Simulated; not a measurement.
# H2Si2Ga2Ca2, PBE: a self-consistent calculation at fixed positions

Program: an electronic-structure code (development build), plane waves with its own PAW datasets. The cell is strained, with displaced atoms. It was generated, and needn't be a real material.

## Input

Lengths are in Å, energies in eV and positions fractional. Keys for the starting density, mixing and convergence are left out.

```yaml
crystal:
  lattice:
    - [4.138859, -0.020501, -4.742887]
    - [-2.065842, 3.589675, 0.018332]
    - [4.109948, 0.012093, 4.718052]
  atoms:
    - { symbol: H, position: [0.372833, 0.344335, 0.295451] }
    - { symbol: H, position: [0.864397, 0.334949, 0.798717] }
    - { symbol: Si, position: [0.465183, 0.654109, 0.881635] }
    - { symbol: Si, position: [0.939639, 0.646647, 0.377986] }
    - { symbol: Ga, position: [0.055431, 0.325614, 0.604736] }
    - { symbol: Ga, position: [0.571436, 0.330353, 0.122167] }
    - { symbol: Ca, position: [0.997729, 0.004357, 0.003665] }
    - { symbol: Ca, position: [0.50389, 0.992024, 0.504902] }
kpoints:
  mp_grid: { grid: [3, 5, 3], shift: [0.0, 0.0, 0.0] }
magnetization:
  spin_polarized: false
scf:
  occupations: { method: fermi_dirac }
  lower_state_search: "off"
hamiltonian:
  pseudopotentials: { kind: paw }
  xc: pbe
basis:
  ecutwfc: 420
```

## Result

- Free energy: -12505.9189 eV per cell, -1563.2399 eV per atom (its zero depends on the PAW datasets)
- Energy extrapolated to zero smearing: -12505.9167 eV per cell
- Valence electrons: 56
- k-points at the start of the run: 23
- Spin: not polarised

Electrons near each atom are the smooth valence density's integral over a sphere (radii in Å: H 0.66, Si 1.40, Ga 1.40, Ca 1.40). The spheres may overlap, only waves up to 11 Å⁻¹ are summed, and the values aren't ionic charges.

| Atom | Electrons |
|---|---|
| H 1 | 0.66 |
| H 2 | 0.65 |
| Si 3 | 3.31 |
| Si 4 | 3.42 |
| Ga 5 | 12.16 |
| Ga 6 | 12.29 |
| Ca 7 | 8.44 |
| Ca 8 | 8.45 |

Long-wave Fourier components of the smooth valence density, as its integral over the cell times exp(-iG·r), in electrons:

| h k l | d, Å | Re | Im |
|---|---|---|---|
| 1 0 0 | 5.707 | 0.27 | 1.88 |
| 0 0 1 | 5.697 | -0.76 | -0.94 |
| 1 0 -1 | 4.730 | -8.66 | -5.00 |
| 1 -1 0 | 3.807 | -0.50 | 0.64 |
| 0 1 -1 | 3.781 | 0.84 | -0.47 |
| 0 1 0 | 3.587 | 0.49 | -15.9 |
| 1 -1 1 | 3.579 | -1.00 | -14.9 |
| 1 0 1 | 3.573 | 1.44 | 15.6 |
| 2 0 -1 | 2.887 | -0.17 | -0.62 |
| 1 0 -2 | 2.883 | 1.07 | -0.41 |
| 1 -1 -1 | 2.868 | 25.0 | -9.97 |
| 2 -1 0 | 2.866 | 14.8 | 13.9 |
| 2 0 0 | 2.853 | 24.4 | -10.3 |
| 1 1 -1 | 2.849 | 12.9 | 15.2 |

This state isn't known to be the ground state.
